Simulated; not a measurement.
# Cu4Co4Se8, r2SCAN: a self-consistent calculation at fixed positions

Program: an electronic-structure code (development build), plane waves with its own PAW datasets. The cell is a known structure type with other elements put in, then strained and with its atoms displaced. It was generated, and needn't be a real material.

## Input

Lengths are in Å, energies in eV and positions fractional. Keys for the starting density, mixing and convergence are left out.

```yaml
crystal:
  lattice:
    - [5.437629, 0.00147, -0.03965]
    - [0.00147, 5.278102, -0.046792]
    - [-0.07922, -0.093491, 10.695492]
  atoms:
    - { symbol: Cu, position: [0.986184, 0.000343, 0.037287] }
    - { symbol: Cu, position: [0.004708, 0.008107, 0.513805] }
    - { symbol: Cu, position: [0.982036, 0.043203, 0.248139] }
    - { symbol: Cu, position: [0.010317, 0.030481, 0.752576] }
    - { symbol: Co, position: [0.02895, 0.491383, 0.012501] }
    - { symbol: Co, position: [0.53093, 0.993082, 0.995496] }
    - { symbol: Co, position: [0.011099, 0.487543, 0.485571] }
    - { symbol: Co, position: [0.487655, 0.000704, 0.502951] }
    - { symbol: Se, position: [0.237196, 0.294837, 0.126129] }
    - { symbol: Se, position: [0.28196, 0.785657, 0.875591] }
    - { symbol: Se, position: [0.740964, 0.750656, 0.133224] }
    - { symbol: Se, position: [0.742127, 0.244314, 0.869547] }
    - { symbol: Se, position: [0.252043, 0.784914, 0.381358] }
    - { symbol: Se, position: [0.249873, 0.210574, 0.625789] }
    - { symbol: Se, position: [0.735118, 0.220272, 0.386137] }
    - { symbol: Se, position: [0.688324, 0.740365, 0.611425] }
kpoints:
  mp_grid: { grid: [4, 4, 2], shift: [0.5, 0.5, 0.5] }
magnetization:
  spin_polarized: false
scf:
  occupations: { method: fermi_dirac, width: 0.0722 }
  lower_state_search: "off"
hamiltonian:
  pseudopotentials: { kind: paw }
  xc: r2scan
basis:
  ecutwfc: 500
```

## Result

- Free energy: -90873.5715 eV per cell, -5679.5982 eV per atom (its zero depends on the PAW datasets)
- Energy extrapolated to zero smearing: -90873.4504 eV per cell
- Valence electrons: 272
- k-points at the start of the run: 16
- Spin: not polarised

Electrons near each atom are the smooth valence density's integral over a sphere (radii in Å: Cu 1.40, Co 1.39, Se 1.40). The spheres may overlap, only waves up to 11 Å⁻¹ are summed, and the values aren't ionic charges.

| Atom | Electrons |
|---|---|
| Cu 1 | 19.19 |
| Cu 2 | 19.41 |
| Cu 3 | 19.02 |
| Cu 4 | 19.05 |
| Co 5 | 17.11 |
| Co 6 | 17.07 |
| Co 7 | 16.65 |
| Co 8 | 17.66 |
| Se 9 | 15.61 |
| Se 10 | 15.21 |
| Se 11 | 15.33 |
| Se 12 | 15.22 |
| Se 13 | 15.35 |
| Se 14 | 15.74 |
| Se 15 | 15.44 |
| Se 16 | 15.22 |

Long-wave Fourier components of the smooth valence density, as its integral over the cell times exp(-iG·r), in electrons:

| h k l | d, Å | Re | Im |
|---|---|---|---|
| 0 0 1 | 10.693 | -2.88 | -4.68 |
| 1 0 0 | 5.437 | 59.1 | -1.03 |
| 0 0 2 | 5.347 | 61.2 | -9.90 |
| 0 1 0 | 5.277 | 75.8 | -9.70 |
| 1 0 -1 | 4.876 | -1.19 | 14.0 |
| 1 0 1 | 4.818 | 7.06 | -7.11 |
| 0 1 -1 | 4.766 | -6.67 | -3.26 |
| 0 1 1 | 4.700 | -5.03 | 5.40 |
| 1 0 -2 | 3.841 | -2.15 | 8.77 |
| 0 1 -2 | 3.789 | -1.05 | 7.11 |
| 1 1 0 | 3.788 | 7.37 | -13.8 |
| 1 -1 0 | 3.786 | 6.08 | 21.5 |
| 1 0 2 | 3.785 | -4.12 | -10.9 |
| 0 1 2 | 3.723 | 0.45 | 5.83 |

This state isn't known to be the ground state.
